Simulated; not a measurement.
# S2Ta, a composed functional: a self-consistent calculation at fixed positions

Program: an electronic-structure code (development build), plane waves with its own PAW datasets. The cell is a known structure type with other elements put in, at an estimated volume. It was generated, and needn't be a real material.

## Input

Lengths are in Å, energies in eV and positions fractional. Keys for the starting density, mixing and convergence are left out.

```yaml
crystal:
  lattice:
    - [3.324008, 0.0, 0.0]
    - [-1.662004, 2.878676, 0.0]
    - [0.0, -1.919114, 6.192819]
  atoms:
    - { symbol: S, position: [0.25, 0.5, 0.75] }
    - { symbol: S, position: [0.75, 0.5, 0.25] }
    - { symbol: Ta, position: [0.0, 0.0, 0.0] }
kpoints:
  mp_grid: { grid: [4, 5, 2], shift: [0, 0, 0] }
magnetization:
  spin_polarized: false
scf:
  occupations: { method: fermi_dirac }
hamiltonian:
  pseudopotentials: { kind: paw }
  xc:
    exchange: hjs_pbesol
    correlation: pbesol
    exx: { coeff: 0.27, omega: 0.26 }
basis:
  ecutwfc: 420
```

## Result

The hybrid ran on the mesh above. Its free energy and density were then corrected to a 6×7×3 mesh, by adding the change that a PBEsol run showed between the two meshes.

- Free energy: -11627.3910 eV per cell, -3875.7970 eV per atom (its zero depends on the PAW datasets)
- Valence electrons: 25
- k-points at the start of the run: 22
- Spin: not polarised

Electrons near each atom are the smooth valence density's integral over a sphere (radii in Å: S 1.32, Ta 1.40). The spheres may overlap, only waves up to 11 Å⁻¹ are summed, and the values aren't ionic charges.

| Atom | Electrons |
|---|---|
| S 1 | 5.49 |
| S 2 | 5.49 |
| Ta 3 | 11.29 |

Long-wave Fourier components of the smooth valence density, as its integral over the cell times exp(-iG·r), in electrons:

| h k l | d, Å | Re | Im |
|---|---|---|---|
| 0 0 1 | 6.193 | 10.7 | 0.00 |
| 0 0 2 | 3.096 | 1.17 | 0.00 |
| 0 1 -1 | 2.845 | 6.07 | 0.00 |
| 1 0 0 | 2.845 | 6.06 | 0.00 |
| 1 -1 0 | 2.845 | 6.07 | 0.00 |
| 0 1 0 | 2.750 | 1.37 | 0.00 |
| 1 0 -1 | 2.750 | 1.37 | 0.00 |
| 1 -1 1 | 2.750 | 1.37 | 0.00 |
| 0 1 -2 | 2.447 | 8.23 | 0.00 |
| 1 0 1 | 2.447 | 8.24 | 0.00 |
| 1 -1 -1 | 2.447 | 8.24 | 0.00 |
| 0 1 1 | 2.276 | 4.23 | 0.00 |
| 1 0 -2 | 2.276 | 4.23 | 0.00 |
| 1 -1 2 | 2.276 | 4.22 | 0.00 |

This state isn't known to be the ground state.
